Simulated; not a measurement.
# RhGa, HSE06: a self-consistent calculation at fixed positions

Program: an electronic-structure code (development build), plane waves with its own PAW datasets. The cell is a known structure type with other elements put in, at an estimated volume. It was generated, and needn't be a real material.

## Input

Lengths are in Å, energies in eV and positions fractional. Keys for the starting density, mixing and convergence are left out.

```yaml
crystal:
  lattice:
    - [2.999158, 0.0, 0.0]
    - [0.0, 2.999158, 0.0]
    - [0.0, 0.0, 2.999158]
  atoms:
    - { symbol: Rh, position: [0.5, 0.5, 0.5] }
    - { symbol: Ga, position: [0.0, 0.0, 0.0] }
kpoints:
  mp_grid: { grid: [4, 4, 4], shift: [0, 0, 0] }
magnetization:
  spin_polarized: false
scf:
  occupations: { method: methfessel_paxton, width: 0.2208 }
hamiltonian:
  pseudopotentials: { kind: paw }
  xc: hse06
basis:
  ecutwfc: 420
```

## Result

The hybrid ran on the mesh above. Its free energy and density were then corrected to a 6×6×6 mesh, by adding the change that a PBE run showed between the two meshes.

- Free energy: -10189.9348 eV per cell, -5094.9674 eV per atom (its zero depends on the PAW datasets)
- Valence electrons: 30
- k-points at the start of the run: 10
- Spin: not polarised

Electrons near each atom are the smooth valence density's integral over a sphere (radii in Å: Rh 1.40, Ga 1.40). The spheres may overlap, only waves up to 11 Å⁻¹ are summed, and the values aren't ionic charges.

| Atom | Electrons |
|---|---|
| Rh 1 | 16.61 |
| Ga 2 | 12.41 |

Long-wave Fourier components of the smooth valence density, as its integral over the cell times exp(-iG·r), in electrons:

| h k l | d, Å | Re | Im |
|---|---|---|---|
| 0 0 1 | 2.999 | -1.69 | 0.00 |
| 0 1 0 | 2.999 | -1.69 | 0.00 |
| 1 0 0 | 2.999 | -1.69 | 0.00 |
| 0 1 1 | 2.121 | 14.5 | 0.00 |
| 0 1 -1 | 2.121 | 14.5 | 0.00 |
| 1 0 1 | 2.121 | 14.5 | 0.00 |
| 1 0 -1 | 2.121 | 14.5 | 0.00 |
| 1 1 0 | 2.121 | 14.5 | 0.00 |
| 1 -1 0 | 2.121 | 14.5 | 0.00 |
| 1 1 1 | 1.732 | 0.99 | 0.00 |
| 1 1 -1 | 1.732 | 0.99 | 0.00 |
| 1 -1 1 | 1.732 | 0.99 | 0.00 |
| 1 -1 -1 | 1.732 | 0.99 | 0.00 |
| 0 0 2 | 1.500 | 9.16 | 0.00 |

This state isn't known to be the ground state.
